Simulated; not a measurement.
# Pt4Sr2Cd8, r2SCAN: a self-consistent calculation at fixed positions

Program: an electronic-structure code (development build), plane waves with its own PAW datasets. The cell is a known structure type with other elements put in, at an estimated volume, with no exact symmetry. It was generated, and needn't be a real material.

## Input

Lengths are in Å, energies in eV and positions fractional. Keys for the starting density, mixing and convergence are left out.

```yaml
crystal:
  lattice:
    - [8.16185515, -0.0765595, 0.00685691]
    - [-0.0765595, 8.20479476, -0.0360678]
    - [0.00373146, -0.01962891, 4.3859317]
  atoms:
    - { symbol: Pt, position: [0.271347, 0.289674, 0.941721] }
    - { symbol: Pt, position: [0.239985, 0.773581, 0.476621] }
    - { symbol: Pt, position: [0.711615, 0.754779, 0.027171] }
    - { symbol: Pt, position: [0.783, 0.21441, 0.504911] }
    - { symbol: Sr, position: [0.01424, 0.996128, 0.046631] }
    - { symbol: Sr, position: [0.509371, 0.482772, 0.486468] }
    - { symbol: Cd, position: [0.848859, 0.374691, 0.014261] }
    - { symbol: Cd, position: [0.090301, 0.36074, 0.529635] }
    - { symbol: Cd, position: [0.144059, 0.583473, 0.97578] }
    - { symbol: Cd, position: [0.904873, 0.639735, 0.533446] }
    - { symbol: Cd, position: [0.350197, 0.110015, 0.518817] }
    - { symbol: Cd, position: [0.601251, 0.149376, 0.003023] }
    - { symbol: Cd, position: [0.666966, 0.931068, 0.570023] }
    - { symbol: Cd, position: [0.397261, 0.847994, 0.995982] }
kpoints:
  mp_grid: { grid: [3, 3, 4], shift: [0.5, 0.5, 0.0] }
magnetization:
  spin_polarized: false
scf:
  occupations: { method: fermi_dirac }
  lower_state_search: "off"
hamiltonian:
  pseudopotentials: { kind: paw }
  xc: r2scan
basis:
  ecutwfc: 500
```

## Result

- Free energy: -123407.8291 eV per cell, -8814.8449 eV per atom (its zero depends on the PAW datasets)
- Energy extrapolated to zero smearing: -123407.7568 eV per cell
- Valence electrons: 252
- k-points at the start of the run: 19
- Spin: not polarised

Electrons near each atom are the smooth valence density's integral over a sphere (radii in Å: Pt 1.40, Sr 1.40, Cd 1.40). The spheres may overlap, only waves up to 11 Å⁻¹ are summed, and the values aren't ionic charges.

| Atom | Electrons |
|---|---|
| Pt 1 | 17.23 |
| Pt 2 | 17.07 |
| Pt 3 | 17.05 |
| Pt 4 | 17.24 |
| Sr 5 | 8.03 |
| Sr 6 | 8.02 |
| Cd 7 | 18.97 |
| Cd 8 | 19.07 |
| Cd 9 | 18.95 |
| Cd 10 | 18.82 |
| Cd 11 | 18.95 |
| Cd 12 | 18.97 |
| Cd 13 | 19.07 |
| Cd 14 | 18.98 |

Long-wave Fourier components of the smooth valence density, as its integral over the cell times exp(-iG·r), in electrons:

| h k l | d, Å | Re | Im |
|---|---|---|---|
| 0 1 0 | 8.204 | 2.54 | -7.75 |
| 1 0 0 | 8.161 | 1.60 | 1.00 |
| 1 -1 0 | 5.840 | -55.9 | 10.9 |
| 1 1 0 | 5.732 | -47.6 | 6.84 |
| 0 0 1 | 4.386 | 0.81 | 15.0 |
| 0 2 0 | 4.102 | -33.7 | 5.58 |
| 2 0 0 | 4.080 | -39.4 | 0.72 |
| 0 1 -1 | 3.882 | -11.7 | 2.83 |
| 1 0 1 | 3.866 | -9.14 | -0.02 |
| 1 0 -1 | 3.861 | -15.8 | 0.09 |
| 0 1 1 | 3.854 | -2.55 | 2.48 |
| 1 -2 0 | 3.693 | -0.68 | -1.39 |
| 2 -1 0 | 3.681 | -11.5 | 1.42 |
| 1 2 0 | 3.638 | 6.11 | 1.19 |

This state isn't known to be the ground state.
